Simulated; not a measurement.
# Ba2Co2O6, PBE +U: a self-consistent calculation at fixed positions

Program: an electronic-structure code (development build), plane waves with its own PAW datasets. The cell is a known structure type with other elements put in, at an estimated volume. It was generated, and needn't be a real material.

## Input

Lengths are in Å, energies in eV and positions fractional. Keys for the starting density, mixing and convergence are left out.

```yaml
crystal:
  lattice:
    - [-3.88782503, -2.76737421, 2.77542246]
    - [0.0, 0.0, 5.55084491]
    - [-3.88782503, 2.76737421, 2.77542246]
  atoms:
    - { symbol: Ba, position: [0.0, 0.0, 0.0] }
    - { symbol: Ba, position: [0.5, 0.5, 0.5] }
    - { symbol: Co, position: [0.25, 0.2624, 0.25] }
    - { symbol: Co, position: [0.75, 0.7624, 0.75] }
    - { symbol: O, position: [0.0, 0.4874, 0.0] }
    - { symbol: O, position: [0.5, 0.9874, 0.5] }
    - { symbol: O, position: [0.4933, 0.49854, 0.0067] }
    - { symbol: O, position: [0.9933, 0.99854, 0.5067] }
    - { symbol: O, position: [0.0067, 0.49854, 0.4933] }
    - { symbol: O, position: [0.5067, 0.99854, 0.9933] }
kpoints:
  mp_grid: { grid: [4, 4, 4], shift: [0.5, 0.0, 0.5] }
magnetization:
  spin_polarized: true
scf:
  occupations: { method: fermi_dirac }
hamiltonian:
  pseudopotentials: { kind: paw }
  xc: pbe
  hubbard:
    projectors: all-electron-ortho-atomic
    sites: [{ species: Co, l: d, u_eff: 3.25 }]
    double_counting: amf
basis:
  ecutwfc: 420
```

## Result

- Free energy: -25558.6761 eV per cell, -2555.8676 eV per atom (its zero depends on the PAW datasets)
- Energy extrapolated to zero smearing: -25558.5439 eV per cell
- Valence electrons: 90
- k-points at the start of the run: 32 (the crystal's symmetry wasn't imposed)
- Spin: collinear
- Total spin moment of the cell: about 1.8 μB

Electrons near each atom are the smooth valence density's integral over a sphere (radii in Å: Ba 1.40, Co 1.39, O 0.95). The spheres may overlap, only waves up to 11 Å⁻¹ are summed, and the values aren't ionic charges. The spin moments are the program's own, from other spheres that don't overlap.

| Atom | Electrons | Spin moment, μB |
|---|---|---|
| Ba 1 | 7.47 | 0.02 |
| Ba 2 | 7.47 | 0.02 |
| Co 3 | 17.39 | 0.14 |
| Co 4 | 17.39 | 0.14 |
| O 5 | 5.62 | 0.26 |
| O 6 | 5.63 | 0.19 |
| O 7 | 5.63 | 0.23 |
| O 8 | 5.63 | 0.21 |
| O 9 | 5.63 | 0.21 |
| O 10 | 5.63 | 0.23 |

Long-wave Fourier components of the smooth valence density, as its integral over the cell times exp(-iG·r), in electrons:

| h k l | d, Å | Re | Im |
|---|---|---|---|
| 0 1 1 | 3.919 | -27.3 | 2.21 |
| 1 1 0 | 3.919 | -27.3 | 2.21 |
| 1 0 1 | 3.888 | -27.4 | 0.00 |
| 1 2 1 | 2.775 | 20.7 | -2.71 |
| 1 0 -1 | 2.767 | 21.1 | 0.00 |
| 1 1 2 | 2.760 | 20.9 | -3.26 |
| 2 1 1 | 2.760 | 20.9 | -3.26 |
| 0 1 -1 | 2.760 | 20.9 | -3.26 |
| 1 -1 0 | 2.760 | 20.9 | 3.26 |
| 2 2 2 | 2.259 | 3.57 | 4.69 |
| 0 2 0 | 2.259 | 3.57 | 4.69 |
| 0 0 2 | 2.255 | 3.32 | 0.00 |
| 2 0 0 | 2.255 | 3.37 | 0.00 |
| 0 2 2 | 1.960 | 37.4 | -1.77 |

This state isn't known to be the ground state.
